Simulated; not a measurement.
# O6YBa2Re, a composed functional: a self-consistent calculation at fixed positions

Program: an electronic-structure code (development build), plane waves with its own PAW datasets. The cell is a known structure type with other elements put in, at an estimated volume. It was generated, and needn't be a real material.

## Input

Lengths are in Å, energies in eV and positions fractional. Keys for the starting density, mixing and convergence are left out.

```yaml
crystal:
  lattice:
    - [0.0, 4.266658, 4.266658]
    - [4.266658, 0.0, 4.266658]
    - [4.266658, 4.266658, 0.0]
  atoms:
    - { symbol: O, position: [0.75, 0.25, 0.25] }
    - { symbol: O, position: [0.25, 0.75, 0.25] }
    - { symbol: O, position: [0.25, 0.75, 0.75] }
    - { symbol: O, position: [0.75, 0.25, 0.75] }
    - { symbol: O, position: [0.25, 0.25, 0.75] }
    - { symbol: O, position: [0.75, 0.75, 0.25] }
    - { symbol: "Y", position: [0.5, 0.5, 0.5] }
    - { symbol: Ba, position: [0.25, 0.25, 0.25] }
    - { symbol: Ba, position: [0.75, 0.75, 0.75] }
    - { symbol: Re, position: [0.0, 0.0, 0.0] }
kpoints:
  mp_grid: { grid: [4, 4, 4], shift: [0.0, 0.0, 0.0] }
magnetization:
  spin_polarized: false
scf:
  occupations: { method: fermi_dirac }
  lower_state_search: "off"
hamiltonian:
  pseudopotentials: { kind: paw }
  xc: { exchange: r2scan, correlation: pbe }
basis:
  ecutwfc: 500
```

## Result

- Free energy: -30088.7014 eV per cell, -3008.8701 eV per atom (its zero depends on the PAW datasets)
- Energy extrapolated to zero smearing: -30088.5916 eV per cell
- Valence electrons: 82
- k-points at the start of the run: 8
- Spin: not polarised

Electrons near each atom are the smooth valence density's integral over a sphere (radii in Å: O 0.95, Y 1.40, Ba 1.40, Re 1.40). The spheres may overlap, only waves up to 11 Å⁻¹ are summed, and the values aren't ionic charges.

| Atom | Electrons |
|---|---|
| O 1 | 5.69 |
| O 2 | 5.69 |
| O 3 | 5.69 |
| O 4 | 5.69 |
| O 5 | 5.69 |
| O 6 | 5.69 |
| Y 7 | 9.46 |
| Ba 8 | 7.32 |
| Ba 9 | 7.32 |
| Re 10 | 13.34 |

Long-wave Fourier components of the smooth valence density, as its integral over the cell times exp(-iG·r), in electrons:

| h k l | d, Å | Re | Im |
|---|---|---|---|
| 0 0 1 | 4.927 | 3.50 | 0.00 |
| 0 1 0 | 4.927 | 3.50 | 0.00 |
| 1 0 0 | 4.927 | 3.50 | 0.00 |
| 1 1 1 | 4.927 | 3.50 | 0.00 |
| 0 1 1 | 4.267 | 17.4 | 0.00 |
| 1 0 1 | 4.267 | 17.4 | 0.00 |
| 1 1 0 | 4.267 | 17.4 | 0.00 |
| 0 1 -1 | 3.017 | 11.1 | 0.00 |
| 1 0 -1 | 3.017 | 11.1 | 0.00 |
| 1 1 2 | 3.017 | 11.1 | 0.00 |
| 1 2 1 | 3.017 | 11.1 | 0.00 |
| 1 -1 0 | 3.017 | 11.1 | 0.00 |
| 2 1 1 | 3.017 | 11.1 | 0.00 |
| 0 1 2 | 2.573 | 2.32 | 0.00 |

This state isn't known to be the ground state.
